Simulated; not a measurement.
# YbSe, PBE: a self-consistent calculation at fixed positions

Program: an electronic-structure code (development build), plane waves with its own PAW datasets. The cell is a known structure type with other elements put in, then strained and with its atoms displaced. It was generated, and needn't be a real material.

## Input

Lengths are in Å, energies in eV and positions fractional. Keys for the starting density, mixing and convergence are left out.

```yaml
crystal:
  lattice:
    - [0.043922, 2.889548, 2.972648]
    - [2.831542, 0.059102, 2.957468]
    - [2.957342, 3.000168, -0.066698]
  atoms:
    - { symbol: Yb, position: [0.999863, 0.991625, 0.000979] }
    - { symbol: Se, position: [0.522176, 0.469812, 0.512562] }
kpoints:
  mp_grid: { grid: [5, 6, 5], shift: [0.0, 0.5, 0.5] }
magnetization:
  spin_polarized: false
scf:
  occupations: { method: fermi_dirac }
  lower_state_search: "off"
hamiltonian:
  pseudopotentials: { kind: paw }
  xc: pbe
basis:
  ecutwfc: 420
```

## Result

- Free energy: -19267.9254 eV per cell, -9633.9627 eV per atom (its zero depends on the PAW datasets)
- Energy extrapolated to zero smearing: -19267.8967 eV per cell
- Valence electrons: 40
- k-points at the start of the run: 75
- Spin: not polarised

Electrons near each atom are the smooth valence density's integral over a sphere (radii in Å: Yb 1.40, Se 1.40). The spheres may overlap, only waves up to 11 Å⁻¹ are summed, and the values aren't ionic charges.

| Atom | Electrons |
|---|---|
| Yb 1 | 22.07 |
| Se 2 | 15.18 |

Long-wave Fourier components of the smooth valence density, as its integral over the cell times exp(-iG·r), in electrons:

| h k l | d, Å | Re | Im |
|---|---|---|---|
| 0 0 1 | 3.498 | 5.90 | 0.84 |
| 1 1 1 | 3.395 | 5.80 | 1.18 |
| 1 0 0 | 3.323 | 5.89 | 1.64 |
| 0 1 0 | 3.299 | 5.95 | -1.28 |
| 1 1 0 | 2.997 | 27.4 | 1.43 |
| 1 0 1 | 2.911 | 26.6 | -2.41 |
| 0 1 1 | 2.868 | 26.5 | 1.92 |
| 0 1 -1 | 2.105 | 20.5 | 2.91 |
| 1 1 2 | 2.105 | 20.7 | -0.36 |
| 1 0 -1 | 2.101 | 20.7 | -0.40 |
| 2 1 1 | 2.072 | 20.3 | -0.75 |
| 1 2 1 | 2.045 | 20.0 | 2.49 |
| 1 -1 0 | 1.986 | 19.1 | -3.10 |
| 1 1 -1 | 1.828 | 3.81 | -0.27 |

This state isn't known to be the ground state.
